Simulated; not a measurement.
# O6ZnV2, r2SCAN: a self-consistent calculation at fixed positions

Program: an electronic-structure code (development build), plane waves with its own PAW datasets. The cell is strained, with displaced atoms. It was generated, and needn't be a real material.

## Input

Lengths are in Å, energies in eV and positions fractional. Keys for the starting density, mixing and convergence are left out.

```yaml
crystal:
  lattice:
    - [-0.060829, 3.517035, -0.035053]
    - [4.683299, -1.838237, 0.063227]
    - [2.370912, 0.019128, -6.24645]
  atoms:
    - { symbol: O, position: [0.988237, 0.935695, 0.710177] }
    - { symbol: O, position: [0.058793, 0.059559, 0.284272] }
    - { symbol: O, position: [0.692805, 0.368817, 0.433293] }
    - { symbol: O, position: [0.321568, 0.61899, 0.562918] }
    - { symbol: O, position: [0.689852, 0.301579, 0.898445] }
    - { symbol: O, position: [0.40217, 0.696936, 0.104525] }
    - { symbol: Zn, position: [0.991862, 0.998853, 0.995313] }
    - { symbol: V, position: [0.837709, 0.608599, 0.656257] }
    - { symbol: V, position: [0.2137, 0.383406, 0.336492] }
kpoints:
  mp_grid: { grid: [6, 4, 3], shift: [0.5, 0.0, 0.0] }
magnetization:
  spin_polarized: false
scf:
  occupations: { method: fermi_dirac }
  lower_state_search: "off"
hamiltonian:
  pseudopotentials: { kind: paw }
  xc: r2scan
basis:
  ecutwfc: 500
```

## Result

- Free energy: -12576.2410 eV per cell, -1397.3601 eV per atom (its zero depends on the PAW datasets)
- Energy extrapolated to zero smearing: -12576.2410 eV per cell
- Valence electrons: 74
- k-points at the start of the run: 36
- Spin: not polarised

Electrons near each atom are the smooth valence density's integral over a sphere (radii in Å: O 0.95, Zn 1.40, V 1.40). The spheres may overlap, only waves up to 11 Å⁻¹ are summed, and the values aren't ionic charges.

| Atom | Electrons |
|---|---|
| O 1 | 5.72 |
| O 2 | 5.74 |
| O 3 | 5.78 |
| O 4 | 5.79 |
| O 5 | 5.67 |
| O 6 | 5.70 |
| Zn 7 | 11.34 |
| V 8 | 14.00 |
| V 9 | 14.13 |

Long-wave Fourier components of the smooth valence density, as the integral over the cell of the density times exp(-iG·r), in electrons:

| h k l | d, Å | Re | Im |
|---|---|---|---|
| 0 0 1 | 6.269 | -5.33 | -0.21 |
| 0 1 0 | 4.364 | -6.47 | -0.47 |
| 0 1 1 | 4.357 | 7.90 | 0.21 |
| 1 -1 0 | 3.305 | 14.7 | -0.33 |
| 1 0 0 | 3.217 | 14.7 | -0.11 |
| 0 0 2 | 3.134 | 1.96 | 0.00 |
| 0 1 -1 | 3.112 | 26.7 | -0.04 |
| 0 1 2 | 3.105 | 25.4 | 1.23 |
| 1 -1 -1 | 3.071 | -12.4 | 5.90 |
| 1 0 1 | 3.048 | -13.3 | 5.83 |
| 1 -1 1 | 2.796 | 17.6 | -1.13 |
| 1 0 -1 | 2.707 | 16.3 | -1.40 |
| 1 0 2 | 2.428 | -3.04 | 2.66 |
| 1 -1 -2 | 2.415 | -2.83 | 1.48 |

This state isn't known to be the ground state.
